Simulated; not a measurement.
# S8Tl4Pd2P2, r2SCAN: a self-consistent calculation at fixed positions

Program: an electronic-structure code (development build), plane waves with its own PAW datasets. The cell is a known structure type with other elements put in, then strained and with its atoms displaced. It was generated, and needn't be a real material.

## Input

Lengths are in Å, energies in eV and positions fractional. Keys for the starting density, mixing and convergence are left out.

```yaml
crystal:
  lattice:
    - [6.368426, 0.027917, 0.002169]
    - [0.028824, 6.615831, 0.159619]
    - [-0.603946, 0.216875, 8.961803]
  atoms:
    - { symbol: S, position: [0.938512, 0.504824, 0.208127] }
    - { symbol: S, position: [0.143943, 0.945559, 0.761484] }
    - { symbol: S, position: [0.119683, 0.506121, 0.749321] }
    - { symbol: S, position: [0.895447, 0.983712, 0.247966] }
    - { symbol: Tl, position: [0.453954, 0.246465, 0.15667] }
    - { symbol: Tl, position: [0.564288, 0.756888, 0.867355] }
    - { symbol: S, position: [0.280905, 0.274976, 0.531223] }
    - { symbol: S, position: [0.65921, 0.7782, 0.483803] }
    - { symbol: Pd, position: [0.977393, 0.488094, 0.003652] }
    - { symbol: Pd, position: [0.97306, 0.986227, 0.990632] }
    - { symbol: P, position: [0.28099, 0.314464, 0.715819] }
    - { symbol: P, position: [0.751332, 0.750033, 0.252741] }
    - { symbol: Tl, position: [0.777913, 0.230672, 0.536892] }
    - { symbol: Tl, position: [0.210114, 0.749758, 0.451735] }
    - { symbol: S, position: [0.568122, 0.262183, 0.85128] }
    - { symbol: S, position: [0.434669, 0.766537, 0.119205] }
kpoints:
  mp_grid: { grid: [3, 3, 2], shift: [0.5, 0.0, 0.5] }
magnetization:
  spin_polarized: false
scf:
  occupations: { method: fermi_dirac, width: 0.0399 }
  lower_state_search: "off"
hamiltonian:
  pseudopotentials: { kind: paw }
  xc: r2scan
basis:
  ecutwfc: 500
```

## Result

- Free energy: -68568.1035 eV per cell, -4285.5065 eV per atom (its zero depends on the PAW datasets)
- Energy extrapolated to zero smearing: -68568.0829 eV per cell
- Valence electrons: 146
- k-points at the start of the run: 9
- Spin: not polarised

Electrons near each atom are the smooth valence density's integral over a sphere (radii in Å: S 1.32, Tl 1.40, Pd 1.40, P 1.39). The spheres may overlap, only waves up to 11 Å⁻¹ are summed, and the values aren't ionic charges.

| Atom | Electrons |
|---|---|
| S 1 | 6.25 |
| S 2 | 5.20 |
| S 3 | 5.99 |
| S 4 | 5.83 |
| Tl 5 | 11.15 |
| Tl 6 | 11.25 |
| S 7 | 5.94 |
| S 8 | 5.27 |
| Pd 9 | 17.71 |
| Pd 10 | 17.12 |
| P 11 | 6.63 |
| P 12 | 5.60 |
| Tl 13 | 11.15 |
| Tl 14 | 11.19 |
| S 15 | 5.34 |
| S 16 | 5.32 |

Long-wave Fourier components of the smooth valence density, as its integral over the cell times exp(-iG·r), in electrons:

| h k l | d, Å | Re | Im |
|---|---|---|---|
| 0 0 1 | 8.954 | 23.0 | 0.03 |
| 0 1 0 | 6.610 | 0.47 | 3.21 |
| 1 0 0 | 6.354 | 17.7 | 3.44 |
| 0 1 1 | 5.446 | 1.70 | 2.05 |
| 1 0 -1 | 5.355 | 8.06 | 8.08 |
| 0 1 -1 | 5.199 | -3.99 | 3.62 |
| 1 0 1 | 5.025 | 19.0 | 5.44 |
| 1 1 0 | 4.608 | 1.18 | 6.43 |
| 1 -1 0 | 4.553 | -4.73 | 2.67 |
| 0 0 2 | 4.477 | 26.1 | -0.88 |
| 1 -1 -1 | 4.200 | 18.2 | -3.80 |
| 1 1 -1 | 4.123 | -19.5 | -5.26 |
| 1 1 1 | 4.073 | -5.01 | -1.15 |
| 1 -1 1 | 3.931 | 1.65 | -0.86 |

This state isn't known to be the ground state.
